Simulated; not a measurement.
# Br8Ta2, BLYP: a self-consistent calculation at fixed positions

Program: an electronic-structure code (development build), plane waves with its own PAW datasets. The cell is a known structure type with other elements put in, at an estimated volume. It was generated, and needn't be a real material.

## Input

Lengths are in Å, energies in eV and positions fractional. Keys for the starting density, mixing and convergence are left out.

```yaml
crystal:
  lattice:
    - [0.0, 7.174953, 0.0]
    - [6.300191, -3.587476, 0.0]
    - [-0.581441, 3.587476, -6.457055]
  atoms:
    - { symbol: Br, position: [0.1871, 0.2105, 0.8363] }
    - { symbol: Br, position: [0.8129, 0.7895, 0.1637] }
    - { symbol: Br, position: [0.2871, 0.7597, 0.1855] }
    - { symbol: Br, position: [0.7129, 0.2403, 0.8145] }
    - { symbol: Br, position: [0.2792, 0.7443, 0.6983] }
    - { symbol: Br, position: [0.2332, 0.2557, 0.3017] }
    - { symbol: Br, position: [0.7208, 0.2557, 0.3017] }
    - { symbol: Br, position: [0.7668, 0.7443, 0.6983] }
    - { symbol: Ta, position: [0.27974, 0.0, 0.0] }
    - { symbol: Ta, position: [0.72026, 0.0, 0.0] }
kpoints:
  mp_grid: { grid: [3, 3, 3], shift: [0.0, 0.0, 0.5] }
magnetization:
  spin_polarized: false
scf:
  occupations: { method: fermi_dirac, width: 0.0742 }
  lower_state_search: "off"
hamiltonian:
  pseudopotentials: { kind: paw }
  xc: blyp
basis:
  ecutwfc: 420
```

## Result

- Free energy: -42279.4220 eV per cell, -4227.9422 eV per atom (its zero depends on the PAW datasets)
- Energy extrapolated to zero smearing: -42279.4214 eV per cell
- Valence electrons: 82
- k-points at the start of the run: 10
- Spin: not polarised

Electrons near each atom are the smooth valence density's integral over a sphere (radii in Å: Br 1.40, Ta 1.40). The spheres may overlap, only waves up to 11 Å⁻¹ are summed, and the values aren't ionic charges.

| Atom | Electrons |
|---|---|
| Br 1 | 6.15 |
| Br 2 | 6.15 |
| Br 3 | 6.18 |
| Br 4 | 6.18 |
| Br 5 | 6.15 |
| Br 6 | 6.15 |
| Br 7 | 6.15 |
| Br 8 | 6.15 |
| Ta 9 | 11.19 |
| Ta 10 | 11.19 |

Long-wave Fourier components of the smooth valence density, as its integral over the cell times exp(-iG·r), in electrons:

| h k l | d, Å | Re | Im |
|---|---|---|---|
| 0 0 1 | 6.457 | 24.8 | 0.00 |
| 0 1 0 | 6.275 | 24.2 | 0.00 |
| 1 0 0 | 5.711 | -3.02 | 0.00 |
| 1 -1 1 | 5.711 | -3.02 | 0.00 |
| 1 0 1 | 5.515 | -3.51 | 0.00 |
| 1 -1 0 | 5.515 | -3.51 | 0.00 |
| 0 1 -1 | 4.716 | 22.1 | 0.00 |
| 0 1 1 | 4.311 | 17.7 | 0.00 |
| 1 0 -1 | 3.617 | -1.15 | 0.00 |
| 1 -1 2 | 3.617 | -1.15 | 0.00 |
| 2 -1 1 | 3.587 | -14.2 | 0.00 |
| 1 1 0 | 3.552 | -1.86 | 0.00 |
| 1 -2 1 | 3.552 | -1.86 | 0.00 |
| 1 -1 -1 | 3.470 | -1.70 | 0.00 |

This state isn't known to be the ground state.
